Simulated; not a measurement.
# O3KZr, r2SCAN: a self-consistent calculation at fixed positions

Program: an electronic-structure code (development build), plane waves with its own PAW datasets. The cell is a known structure type with other elements put in, then strained and with its atoms displaced. It was generated, and needn't be a real material.

## Input

Lengths are in Å, energies in eV and positions fractional. Keys for the starting density, mixing and convergence are left out.

```yaml
crystal:
  lattice:
    - [4.029799, -0.018729, -0.028462]
    - [-0.018729, 3.955547, -0.004627]
    - [-0.028462, -0.004627, 4.208012]
  atoms:
    - { symbol: O, position: [0.965601, 0.506045, 0.474934] }
    - { symbol: O, position: [0.53396, 0.987392, 0.420574] }
    - { symbol: O, position: [0.446371, 0.458026, 0.987465] }
    - { symbol: K, position: [0.987303, 0.926532, 0.944006] }
    - { symbol: Zr, position: [0.504778, 0.507436, 0.538154] }
kpoints:
  mp_grid: { grid: [5, 5, 4], shift: [0.5, 0.0, 0.0] }
magnetization:
  spin_polarized: false
scf:
  occupations: { method: cold, width: 0.2167 }
  lower_state_search: "off"
hamiltonian:
  pseudopotentials: { kind: paw }
  xc: r2scan
basis:
  ecutwfc: 500
```

## Result

- Free energy: -7447.1885 eV per cell, -1489.4377 eV per atom (its zero depends on the PAW datasets)
- Energy extrapolated to zero smearing: -7447.2016 eV per cell
- Valence electrons: 39
- k-points at the start of the run: 51
- Spin: not polarised

Electrons near each atom are the smooth valence density's integral over a sphere (radii in Å: O 0.95, K 1.40, Zr 1.40). The spheres may overlap, only waves up to 11 Å⁻¹ are summed, and the values aren't ionic charges.

| Atom | Electrons |
|---|---|
| O 1 | 5.76 |
| O 2 | 5.70 |
| O 3 | 5.70 |
| K 4 | 7.94 |
| Zr 5 | 10.90 |

Long-wave Fourier components of the smooth valence density, as its integral over the cell times exp(-iG·r), in electrons:

| h k l | d, Å | Re | Im |
|---|---|---|---|
| 0 0 1 | 4.208 | -6.20 | 1.14 |
| 1 0 0 | 4.029 | -6.31 | 1.24 |
| 0 1 0 | 3.955 | -7.05 | 2.38 |
| 1 0 -1 | 2.930 | 4.94 | -4.45 |
| 1 0 1 | 2.890 | 5.95 | -1.66 |
| 0 1 -1 | 2.885 | 6.32 | 1.75 |
| 0 1 1 | 2.879 | 5.29 | -1.47 |
| 1 -1 0 | 2.836 | 5.92 | -1.21 |
| 1 1 0 | 2.809 | 4.51 | 4.27 |
| 1 -1 -1 | 2.361 | 8.70 | -5.99 |
| 1 1 -1 | 2.349 | 9.46 | -0.24 |
| 1 -1 1 | 2.343 | 10.3 | 3.65 |
| 1 1 1 | 2.324 | 8.01 | 9.07 |
| 0 0 2 | 2.104 | 13.7 | 4.70 |

This state isn't known to be the ground state.
